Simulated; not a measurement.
# BaSb2Pt6, PBE0: a self-consistent calculation at fixed positions

Program: an electronic-structure code (development build), plane waves with its own PAW datasets. The cell is a known structure type with other elements put in, at an estimated volume. It was generated, and needn't be a real material.

## Input

Lengths are in Å, energies in eV and positions fractional. Keys for the starting density, mixing and convergence are left out.

```yaml
crystal:
  lattice:
    - [2.982851, 5.166446, 0.0]
    - [-2.982851, 5.166446, 0.0]
    - [0.0, 0.0, 6.479303]
  atoms:
    - { symbol: Ba, position: [0.0, 0.0, 0.0] }
    - { symbol: Sb, position: [0.33333, 0.33334, 0.5] }
    - { symbol: Sb, position: [0.66667, 0.66666, 0.5] }
    - { symbol: Pt, position: [0.3875, 0.6125, 0.3159] }
    - { symbol: Pt, position: [0.0, 0.3875, 0.3159] }
    - { symbol: Pt, position: [0.6125, 0.0, 0.3159] }
    - { symbol: Pt, position: [0.0, 0.6125, 0.6841] }
    - { symbol: Pt, position: [0.6125, 0.3875, 0.6841] }
    - { symbol: Pt, position: [0.3875, 0.0, 0.6841] }
kpoints:
  mp_grid: { grid: [2, 2, 2], shift: [0, 0, 0] }
magnetization:
  spin_polarized: false
scf:
  occupations: { method: cold, width: 0.0108 }
hamiltonian:
  pseudopotentials: { kind: paw }
  xc: pbe0
basis:
  ecutwfc: 420
```

## Result

The hybrid ran on the mesh above. Its free energy and density were then corrected to a 4×4×3 mesh, by adding the change that a PBE run showed between the two meshes.

- Free energy: -94046.8351 eV per cell, -10449.6483 eV per atom (its zero depends on the PAW datasets)
- Valence electrons: 148
- k-points at the start of the run: 4
- Spin: not polarised

Electrons near each atom are the smooth valence density's integral over a sphere (radii in Å: Ba 1.40, Sb 1.40, Pt 1.40). The spheres may overlap, only waves up to 11 Å⁻¹ are summed, and the values aren't ionic charges.

| Atom | Electrons |
|---|---|
| Ba 1 | 7.43 |
| Sb 2 | 15.62 |
| Sb 3 | 15.62 |
| Pt 4 | 17.62 |
| Pt 5 | 17.62 |
| Pt 6 | 17.62 |
| Pt 7 | 17.62 |
| Pt 8 | 17.62 |
| Pt 9 | 17.62 |

Long-wave Fourier components of the smooth valence density, as its integral over the cell times exp(-iG·r), in electrons:

| h k l | d, Å | Re | Im |
|---|---|---|---|
| 0 0 1 | 6.479 | -57.3 | 0.00 |
| 1 1 0 | 5.166 | -21.3 | 0.00 |
| 0 1 0 | 5.166 | -21.3 | 0.00 |
| 1 0 0 | 5.166 | -21.3 | 0.00 |
| 1 1 1 | 4.040 | 21.7 | 0.00 |
| 1 1 -1 | 4.040 | 21.7 | 0.00 |
| 0 1 1 | 4.040 | 21.7 | 0.00 |
| 0 1 -1 | 4.040 | 21.7 | 0.00 |
| 1 0 1 | 4.040 | 21.7 | 0.00 |
| 1 0 -1 | 4.040 | 21.7 | 0.00 |
| 0 0 2 | 3.240 | -24.3 | 0.00 |
| 1 2 0 | 2.983 | -8.57 | 0.00 |
| 2 1 0 | 2.983 | -8.57 | 0.00 |
| 1 -1 0 | 2.983 | -8.57 | 0.00 |

This state isn't known to be the ground state.
